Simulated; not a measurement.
# Bi2Fe2O6, a composed functional: a self-consistent calculation at fixed positions

Program: an electronic-structure code (development build), plane waves with its own PAW datasets. The cell is a crystal's, with a point defect. It was generated, and needn't be a real material.

## Input

Lengths are in Å, energies in eV and positions fractional. Keys for the starting density, mixing and convergence are left out.

```yaml
crystal:
  lattice:
    - [2.822963, 4.552546, -0.086754]
    - [-2.831439, 4.557439, 0.048044]
    - [-0.108686, -3.05515, 4.537459]
  atoms:
    - { symbol: Bi, position: [0.015164, 0.998302, 0.013442] }
    - { symbol: Fe, position: [0.518889, 0.507333, 0.527806] }
    - { symbol: Bi, position: [0.216156, 0.230516, 0.679124] }
    - { symbol: Fe, position: [0.738612, 0.719262, 0.182591] }
    - { symbol: O, position: [0.345983, 0.543547, 0.865874] }
    - { symbol: O, position: [0.931544, 0.412653, 0.85691] }
    - { symbol: O, position: [0.522356, 0.944146, 0.883429] }
    - { symbol: O, position: [0.423645, 0.020029, 0.358214] }
    - { symbol: O, position: [0.015132, 0.907138, 0.331046] }
    - { symbol: O, position: [0.882054, 0.427935, 0.324981] }
kpoints:
  mp_grid: { grid: [4, 4, 4], shift: [0.0, 0.0, 0.5] }
magnetization:
  spin_polarized: false
scf:
  occupations: { method: fermi_dirac }
  lower_state_search: "off"
hamiltonian:
  pseudopotentials: { kind: paw }
  xc: { exchange: slater, correlation: lyp }
basis:
  ecutwfc: 420
```

## Result

- Free energy: -36005.8620 eV per cell, -3600.5862 eV per atom (its zero depends on the PAW datasets)
- Energy extrapolated to zero smearing: -36005.6341 eV per cell
- Valence electrons: 98
- k-points at the start of the run: 32
- Spin: not polarised

Electrons near each atom are the smooth valence density's integral over a sphere (radii in Å: Bi 1.40, Fe 1.40, O 0.95). The spheres may overlap, only waves up to 11 Å⁻¹ are summed, and the values aren't ionic charges.

| Atom | Electrons |
|---|---|
| Bi 1 | 13.10 |
| Fe 2 | 15.15 |
| Bi 3 | 14.19 |
| Fe 4 | 16.71 |
| O 5 | 5.83 |
| O 6 | 5.74 |
| O 7 | 5.68 |
| O 8 | 5.66 |
| O 9 | 5.78 |
| O 10 | 5.70 |

Long-wave Fourier components of the smooth valence density, as its integral over the cell times exp(-iG·r), in electrons:

| h k l | d, Å | Re | Im |
|---|---|---|---|
| 0 1 0 | 4.583 | -3.62 | 3.70 |
| 0 0 1 | 4.521 | 0.78 | -2.84 |
| 1 0 0 | 4.459 | -0.35 | 2.78 |
| 1 1 -1 | 4.329 | -2.96 | -0.80 |
| 1 0 -1 | 4.003 | -4.81 | 12.7 |
| 0 1 -1 | 3.854 | -4.57 | 16.5 |
| 1 1 0 | 3.766 | -5.06 | -15.3 |
| 1 -1 0 | 2.825 | 25.5 | -1.98 |
| 0 1 1 | 2.820 | 28.2 | 1.60 |
| 1 1 -2 | 2.731 | 27.6 | -0.12 |
| 1 0 1 | 2.711 | 30.2 | -0.63 |
| 1 2 -1 | 2.677 | 26.1 | 0.27 |
| 2 1 -1 | 2.672 | 27.1 | -3.83 |
| 1 -1 -1 | 2.449 | 6.34 | 9.77 |

This state isn't known to be the ground state.
